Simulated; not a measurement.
# S4GeHgCu2, a composed functional: a self-consistent calculation at fixed positions

Program: an electronic-structure code (development build), plane waves with its own PAW datasets. The cell is a slab in vacuum. It was generated, and needn't be a real material.

## Input

Lengths are in Å, energies in eV and positions fractional. Keys for the starting density, mixing and convergence are left out.

```yaml
crystal:
  lattice:
    - [5.369772, 0.0, 0.0]
    - [2.570991, 5.867451, 0.0]
    - [0.0, 0.0, 14.490334]
  atoms:
    - { symbol: S, position: [0.166269, 0.231899, 0.025067] }
    - { symbol: S, position: [0.031824, 0.392551, 0.26291] }
    - { symbol: S, position: [0.703642, 0.048194, 0.178207] }
    - { symbol: S, position: [0.451005, 0.619366, 0.085821] }
    - { symbol: Ge, position: [0.540953, 0.918559, 0.056855] }
    - { symbol: Hg, position: [0.137423, 0.710537, 0.221529] }
    - { symbol: Cu, position: [0.452054, 0.103901, 0.302961] }
    - { symbol: Cu, position: [0.835792, 0.317281, 0.132969] }
kpoints:
  mp_grid: { grid: [4, 3, 1], shift: [0.0, 0.0, 0.0] }
magnetization:
  spin_polarized: false
scf:
  occupations: { method: fermi_dirac, width: 0.0855 }
  lower_state_search: "off"
hamiltonian:
  pseudopotentials: { kind: paw }
  xc: { exchange: { b88: 0.13, rpw86: 0.87 }, correlation: lyp }
basis:
  ecutwfc: 420
```

## Result

- Free energy: -35165.0200 eV per cell, -4395.6275 eV per atom (its zero depends on the PAW datasets)
- Energy extrapolated to zero smearing: -35164.9820 eV per cell
- Valence electrons: 96
- k-points at the start of the run: 7
- Spin: not polarised

Electrons near each atom are the smooth valence density's integral over a sphere (radii in Å: S 1.32, Ge 1.40, Hg 1.40, Cu 1.40). The spheres may overlap, only waves up to 11 Å⁻¹ are summed, and the values aren't ionic charges.

| Atom | Electrons |
|---|---|
| S 1 | 5.26 |
| S 2 | 5.31 |
| S 3 | 5.52 |
| S 4 | 5.37 |
| Ge 5 | 13.12 |
| Hg 6 | 18.62 |
| Cu 7 | 18.35 |
| Cu 8 | 18.82 |

Long-wave Fourier components of the smooth valence density, as its integral over the cell times exp(-iG·r), in electrons:

| h k l | d, Å | Re | Im |
|---|---|---|---|
| 0 0 1 | 14.490 | 35.5 | -70.4 |
| 0 0 2 | 7.245 | -24.2 | -30.9 |
| 0 1 0 | 5.867 | 10.9 | -9.86 |
| 0 1 1 | 5.439 | -6.80 | -6.85 |
| 0 1 -1 | 5.439 | 6.44 | 4.92 |
| 1 0 0 | 4.918 | -6.93 | -1.93 |
| 1 1 0 | 4.847 | -11.5 | 0.14 |
| 0 0 3 | 4.830 | -1.63 | 1.84 |
| 1 0 1 | 4.657 | -3.37 | 9.80 |
| 1 0 -1 | 4.657 | 3.57 | 7.82 |
| 1 1 1 | 4.596 | 10.6 | -8.60 |
| 1 1 -1 | 4.596 | -4.61 | -18.4 |
| 0 1 2 | 4.560 | 2.23 | 8.50 |
| 0 1 -2 | 4.560 | 0.35 | -8.56 |

This state isn't known to be the ground state.
